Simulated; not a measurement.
# AuOK3, PBE: a self-consistent calculation at fixed positions

Program: an electronic-structure code (development build), plane waves with its own PAW datasets. The cell matches entry 1510209 of the Crystallography Open Database, at 0.998 times its volume per atom.

## Input

Lengths are in Å, energies in eV and positions fractional. Keys for the starting density, mixing and convergence are left out.

```yaml
crystal:
  lattice:
    - [5.237061, 0.0, 0.0]
    - [0.0, 5.237061, 0.0]
    - [0.0, 0.0, 5.237061]
  atoms:
    - { symbol: Au, position: [0.0, 0.0, 0.0] }
    - { symbol: O, position: [0.5, 0.5, 0.5] }
    - { symbol: K, position: [0.5, 0.5, 0.0] }
    - { symbol: K, position: [0.0, 0.5, 0.5] }
    - { symbol: K, position: [0.5, 0.0, 0.5] }
kpoints:
  mp_grid: { grid: [4, 4, 4], shift: [0.0, 0.0, 0.0] }
magnetization:
  spin_polarized: false
scf:
  occupations: { method: fermi_dirac }
  lower_state_search: "off"
hamiltonian:
  pseudopotentials: { kind: paw }
  xc: pbe
basis:
  ecutwfc: 420
```

## Result

- Free energy: -18331.3821 eV per cell, -3666.2764 eV per atom (its zero depends on the PAW datasets)
- Energy extrapolated to zero smearing: -18331.3749 eV per cell
- Valence electrons: 52
- k-points at the start of the run: 10
- Spin: not polarised

Electrons near each atom are the smooth valence density's integral over a sphere (radii in Å: Au 1.40, O 0.95, K 1.40). The spheres may overlap, only waves up to 11 Å⁻¹ are summed, and the values aren't ionic charges.

| Atom | Electrons |
|---|---|
| Au 1 | 17.76 |
| O 2 | 5.54 |
| K 3 | 7.88 |
| K 4 | 7.88 |
| K 5 | 7.88 |

Long-wave Fourier components of the smooth valence density, as its integral over the cell times exp(-iG·r), in electrons:

| h k l | d, Å | Re | Im |
|---|---|---|---|
| 0 0 1 | 5.237 | 3.14 | 0.00 |
| 0 1 0 | 5.237 | 3.14 | 0.00 |
| 1 0 0 | 5.237 | 3.14 | 0.00 |
| 0 1 1 | 3.703 | 13.2 | 0.00 |
| 0 1 -1 | 3.703 | 13.2 | 0.00 |
| 1 0 1 | 3.703 | 13.2 | 0.00 |
| 1 0 -1 | 3.703 | 13.2 | 0.00 |
| 1 1 0 | 3.703 | 13.2 | 0.00 |
| 1 -1 0 | 3.703 | 13.2 | 0.00 |
| 1 1 1 | 3.024 | 22.6 | 0.00 |
| 1 1 -1 | 3.024 | 22.6 | 0.00 |
| 1 -1 1 | 3.024 | 22.6 | 0.00 |
| 1 -1 -1 | 3.024 | 22.6 | 0.00 |
| 0 0 2 | 2.619 | 27.6 | 0.00 |

This state isn't known to be the ground state.
